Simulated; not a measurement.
# Y3GaSc, BLYP: a self-consistent calculation at fixed positions

Program: an electronic-structure code (development build), plane waves with its own PAW datasets. The cell is a known structure type with other elements put in, at an estimated volume. It was generated, and needn't be a real material.

## Input

Lengths are in Å, energies in eV and positions fractional. Keys for the starting density, mixing and convergence are left out.

```yaml
crystal:
  lattice:
    - [5.120903, 0.0, 0.0]
    - [0.0, 5.120903, 0.0]
    - [0.0, 0.0, 5.120903]
  atoms:
    - { symbol: "Y", position: [0.0, 0.5, 0.5] }
    - { symbol: "Y", position: [0.5, 0.0, 0.5] }
    - { symbol: "Y", position: [0.5, 0.5, 0.0] }
    - { symbol: Ga, position: [0.5, 0.5, 0.5] }
    - { symbol: Sc, position: [0.0, 0.0, 0.0] }
kpoints:
  mp_grid: { grid: [4, 4, 4], shift: [0.5, 0.5, 0.5] }
magnetization:
  spin_polarized: false
scf:
  occupations: { method: fermi_dirac }
  lower_state_search: "off"
hamiltonian:
  pseudopotentials: { kind: paw }
  xc: blyp
basis:
  ecutwfc: 420
```

## Result

- Free energy: -17516.2416 eV per cell, -3503.2483 eV per atom (its zero depends on the PAW datasets)
- Energy extrapolated to zero smearing: -17516.0921 eV per cell
- Valence electrons: 57
- k-points at the start of the run: 4
- Spin: not polarised

Electrons near each atom are the smooth valence density's integral over a sphere (radii in Å: Y 1.40, Ga 1.40, Sc 1.40). The spheres may overlap, only waves up to 11 Å⁻¹ are summed, and the values aren't ionic charges.

| Atom | Electrons |
|---|---|
| Y 1 | 9.07 |
| Y 2 | 9.07 |
| Y 3 | 9.07 |
| Ga 4 | 12.82 |
| Sc 5 | 9.39 |

Long-wave Fourier components of the smooth valence density, as its integral over the cell times exp(-iG·r), in electrons:

| h k l | d, Å | Re | Im |
|---|---|---|---|
| 0 0 1 | 5.121 | -10.8 | 0.00 |
| 0 1 0 | 5.121 | -10.8 | 0.00 |
| 1 0 0 | 5.121 | -10.8 | 0.00 |
| 0 1 1 | 3.621 | 11.0 | 0.00 |
| 0 1 -1 | 3.621 | 11.0 | 0.00 |
| 1 0 1 | 3.621 | 11.0 | 0.00 |
| 1 0 -1 | 3.621 | 11.0 | 0.00 |
| 1 1 0 | 3.621 | 11.0 | 0.00 |
| 1 -1 0 | 3.621 | 11.0 | 0.00 |
| 1 1 1 | 2.957 | 12.5 | 0.00 |
| 1 1 -1 | 2.957 | 12.5 | 0.00 |
| 1 -1 1 | 2.957 | 12.5 | 0.00 |
| 1 -1 -1 | 2.957 | 12.5 | 0.00 |
| 0 0 2 | 2.561 | 26.8 | 0.00 |

This state isn't known to be the ground state.
